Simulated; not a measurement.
# Fe6Lu4, r2SCAN: a self-consistent calculation at fixed positions

Program: an electronic-structure code (development build), plane waves with its own PAW datasets. The system is an isolated atom, molecule or cluster in a periodic box.

## Input

Lengths are in Å, energies in eV and positions fractional. Keys for the starting density, mixing and convergence are left out.

```yaml
crystal:
  lattice:
    - [14.716029, 0.0, 0.0]
    - [0.0, 14.499757, 0.0]
    - [0.0, 0.0, 14.701607]
  atoms:
    - { symbol: Fe, position: [0.497981981, 0.503535701, 0.488023475] }
    - { symbol: Lu, position: [0.330296641, 0.577398036, 0.417169283] }
    - { symbol: Lu, position: [0.546213289, 0.463654038, 0.669379343] }
    - { symbol: Fe, position: [0.380233904, 0.536074927, 0.600800147] }
    - { symbol: Fe, position: [0.490639547, 0.335223212, 0.526781029] }
    - { symbol: Fe, position: [0.373191609, 0.372634692, 0.643273299] }
    - { symbol: Lu, position: [0.437848814, 0.378706591, 0.34131164] }
    - { symbol: Fe, position: [0.501202204, 0.664776788, 0.445163298] }
    - { symbol: Lu, position: [0.669703359, 0.58988417, 0.51675097] }
    - { symbol: Fe, position: [0.620262091, 0.63090172, 0.330620657] }
kpoints:
  mp_grid: { grid: [1, 1, 1], shift: [0.0, 0.0, 0.0] }
magnetization:
  spin_polarized: false
scf:
  occupations: { method: fermi_dirac }
  lower_state_search: "off"
hamiltonian:
  pseudopotentials: { kind: paw }
  xc: r2scan
basis:
  ecutwfc: 500
```

## Result

- Free energy: -85857.8920 eV per cell, -8585.7892 eV per atom (its zero depends on the PAW datasets)
- Energy extrapolated to zero smearing: -85857.4639 eV per cell
- Valence electrons: 196
- k-points at the start of the run: 1
- Spin: not polarised

Electrons near each atom are the smooth valence density's integral over a sphere (radii in Å: Fe 1.40, Lu 1.40). The spheres may overlap, only waves up to 11 Å⁻¹ are summed, and the values aren't ionic charges.

| Atom | Electrons |
|---|---|
| Fe 1 | 15.61 |
| Lu 2 | 22.72 |
| Lu 3 | 22.74 |
| Fe 4 | 15.33 |
| Fe 5 | 15.27 |
| Fe 6 | 15.19 |
| Lu 7 | 22.64 |
| Fe 8 | 15.31 |
| Lu 9 | 22.70 |
| Fe 10 | 15.07 |

Long-wave Fourier components of the smooth valence density, as its integral over the cell times exp(-iG·r), in electrons:

| h k l | d, Å | Re | Im |
|---|---|---|---|
| 1 0 0 | 14.716 | -151 | -14.6 |
| 0 0 1 | 14.702 | -147 | -4.64 |
| 0 1 0 | 14.500 | -153 | 6.24 |
| 1 0 1 | 10.401 | 110 | 11.8 |
| 1 0 -1 | 10.401 | 113 | 8.70 |
| 1 1 0 | 10.329 | 95.6 | 17.5 |
| 1 -1 0 | 10.329 | 136 | 6.98 |
| 0 1 1 | 10.323 | 132 | -15.0 |
| 0 1 -1 | 10.323 | 95.5 | -8.72 |
| 1 1 1 | 8.451 | -80.8 | -0.23 |
| 1 1 -1 | 8.451 | -63.4 | -15.4 |
| 1 -1 1 | 8.451 | -81.9 | -7.31 |
| 1 -1 -1 | 8.451 | -114 | -12.6 |
| 2 0 0 | 7.358 | 58.0 | 20.6 |

This state isn't known to be the ground state.
